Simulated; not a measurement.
# SnTl2Cl6Mo6P2, PBE: a self-consistent calculation at fixed positions

Program: an electronic-structure code (development build), plane waves with its own PAW datasets. The cell is a stack of two films. It was generated, and needn't be a real material.

## Input

Lengths are in Å, energies in eV and positions fractional. Keys for the starting density, mixing and convergence are left out.

```yaml
crystal:
  lattice:
    - [7.03572, 0.10589, -0.013563]
    - [-3.609564, -6.218492, 0.025942]
    - [-0.017912, -0.029218, 9.395475]
  atoms:
    - { symbol: Sn, position: [0.240324, 0.6908, 0.308832] }
    - { symbol: Tl, position: [0.909588, 0.002804, 0.463478] }
    - { symbol: Tl, position: [0.589797, 0.360634, 0.161006] }
    - { symbol: Cl, position: [0.560555, 0.82753, 0.165716] }
    - { symbol: Cl, position: [0.415772, 0.51766, 0.45962] }
    - { symbol: Cl, position: [0.908866, 0.517609, 0.476402] }
    - { symbol: Cl, position: [0.07821, 0.844661, 0.156633] }
    - { symbol: Cl, position: [0.377932, 0.983878, 0.467234] }
    - { symbol: Cl, position: [0.079259, 0.353606, 0.162108] }
    - { symbol: Mo, position: [0.991812, 0.629922, 0.772986] }
    - { symbol: Mo, position: [0.737139, 0.927667, 0.768197] }
    - { symbol: Mo, position: [0.810769, 0.305227, 0.90849] }
    - { symbol: Mo, position: [0.071803, 0.061987, 0.925868] }
    - { symbol: Mo, position: [0.469383, 0.406173, 0.756739] }
    - { symbol: Mo, position: [0.31155, 0.544223, 0.9255] }
    - { symbol: P, position: [0.065168, 0.326629, 0.682378] }
    - { symbol: P, position: [0.387581, 0.001573, 0.84901] }
kpoints:
  mp_grid: { grid: [3, 3, 2], shift: [0.0, 0.5, 0.5] }
magnetization:
  spin_polarized: false
scf:
  occupations: { method: fermi_dirac }
  lower_state_search: "off"
hamiltonian:
  pseudopotentials: { kind: paw }
  xc: pbe
basis:
  ecutwfc: 420
```

## Result

- Free energy: -66634.5921 eV per cell, -3919.6819 eV per atom (its zero depends on the PAW datasets)
- Energy extrapolated to zero smearing: -66634.3877 eV per cell
- Valence electrons: 176
- k-points at the start of the run: 9
- Spin: not polarised

Electrons near each atom are the smooth valence density's integral over a sphere (radii in Å: Sn 1.40, Tl 1.40, Cl 1.28, Mo 1.40, P 1.39). The spheres may overlap, only waves up to 11 Å⁻¹ are summed, and the values aren't ionic charges.

| Atom | Electrons |
|---|---|
| Sn 1 | 12.44 |
| Tl 2 | 11.17 |
| Tl 3 | 11.14 |
| Cl 4 | 6.25 |
| Cl 5 | 6.20 |
| Cl 6 | 6.20 |
| Cl 7 | 6.27 |
| Cl 8 | 6.25 |
| Cl 9 | 6.24 |
| Mo 10 | 12.49 |
| Mo 11 | 12.43 |
| Mo 12 | 12.63 |
| Mo 13 | 12.45 |
| Mo 14 | 12.42 |
| Mo 15 | 12.49 |
| P 16 | 4.44 |
| P 17 | 4.40 |

Long-wave Fourier components of the smooth valence density, as its integral over the cell times exp(-iG·r), in electrons:

| h k l | d, Å | Re | Im |
|---|---|---|---|
| 0 0 1 | 9.395 | 20.0 | 20.1 |
| 1 -1 0 | 6.189 | -0.55 | 11.1 |
| 0 1 0 | 6.163 | -13.5 | 1.23 |
| 1 0 0 | 6.032 | 11.6 | -6.45 |
| 1 -1 -1 | 5.184 | 3.80 | -11.6 |
| 0 1 1 | 5.168 | 3.79 | -15.6 |
| 1 -1 1 | 5.154 | -3.31 | 13.0 |
| 0 1 -1 | 5.139 | -16.6 | -12.1 |
| 1 0 -1 | 5.076 | 13.6 | -8.12 |
| 1 0 1 | 5.075 | -13.0 | 6.16 |
| 0 0 2 | 4.698 | -13.6 | 29.6 |
| 1 -1 -2 | 3.753 | 16.8 | 12.2 |
| 0 1 2 | 3.747 | 8.02 | -10.2 |
| 1 -1 2 | 3.731 | -4.27 | 0.26 |

This state isn't known to be the ground state.
